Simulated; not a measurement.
# SrS2Mn, PBE: a self-consistent calculation at fixed positions

Program: an electronic-structure code (development build), plane waves with its own PAW datasets. The cell is a known structure type with other elements put in, at an estimated volume. It was generated, and needn't be a real material.

## Input

Lengths are in Å, energies in eV and positions fractional. Keys for the starting density, mixing and convergence are left out.

```yaml
crystal:
  lattice:
    - [3.50114316, 0.0, 0.0]
    - [-1.75057107, 3.03208484, 0.0]
    - [-1.75057107, 1.01069495, 8.14389755]
  atoms:
    - { symbol: Sr, position: [0.5, 0.5, 0.5] }
    - { symbol: S, position: [0.264, 0.736, 0.792] }
    - { symbol: S, position: [0.736, 0.264, 0.208] }
    - { symbol: Mn, position: [0.0, 0.0, 0.0], spin: 4.5, spin_axis: [1.0, 0.0, 0.0] }
kpoints:
  mp_grid: { grid: [6, 6, 3], shift: [0.5, 0.5, 0.0] }
magnetization:
  noncollinear: true
  spin_orbit: false
  spin_spiral: { q: [-0.457, -0.007, 0.311] }
scf:
  occupations: { method: fermi_dirac }
hamiltonian:
  pseudopotentials: { kind: paw }
  xc: pbe
basis:
  ecutwfc: 420
```

## Result

- Free energy: -9250.1041 eV per cell, -2312.5260 eV per atom (its zero depends on the PAW datasets)
- Energy extrapolated to zero smearing: -9250.0696 eV per cell
- Valence electrons: 37
- k-points at the start of the run: 54
- Spin: spinor wavefunctions

Electrons near each atom are the smooth valence density's integral over a sphere (radii in Å: Sr 1.40, S 1.32, Mn 1.40). The spheres may overlap, only waves up to 11 Å⁻¹ are summed, and the values aren't ionic charges. The spin moments are the program's own, under a smooth weight round each atom that overlaps its neighbours', so an atom can show some of a neighbour's spin and they needn't add up to the total. Each is in the spiral's frame at its atom.

| Atom | Electrons | Spin moment (x, y, z), μB |
|---|---|---|
| Sr 1 | 8.09 | -0.01, 0.00, 0.00 |
| S 2 | 5.31 | 0.02, 0.02, 0.00 |
| S 3 | 5.31 | 0.02, -0.02, 0.00 |
| Mn 4 | 13.87 | 3.92, 0.00, 0.00 |

Long-wave Fourier components of the smooth valence density, as its integral over the cell times exp(-iG·r), in electrons:

| h k l | d, Å | Re | Im |
|---|---|---|---|
| 0 0 1 | 8.144 | 8.25 | 0.00 |
| 0 0 2 | 4.072 | 11.1 | 0.00 |
| 1 0 0 | 3.009 | 5.21 | 0.00 |
| 1 -1 -1 | 3.009 | 5.21 | 0.00 |
| 0 1 0 | 3.009 | 5.21 | 0.00 |
| 1 0 -1 | 2.943 | 9.69 | 0.00 |
| 1 -1 0 | 2.943 | 9.68 | 0.00 |
| 0 1 1 | 2.943 | 9.69 | 0.00 |
| 1 -1 -2 | 2.716 | 17.9 | 0.00 |
| 0 1 -1 | 2.716 | 17.9 | 0.00 |
| 1 0 1 | 2.716 | 17.9 | 0.00 |
| 0 0 3 | 2.715 | 2.59 | 0.00 |
| 1 0 -2 | 2.576 | 3.99 | 0.00 |
| 1 -1 1 | 2.576 | 3.99 | 0.00 |

This state isn't known to be the ground state.
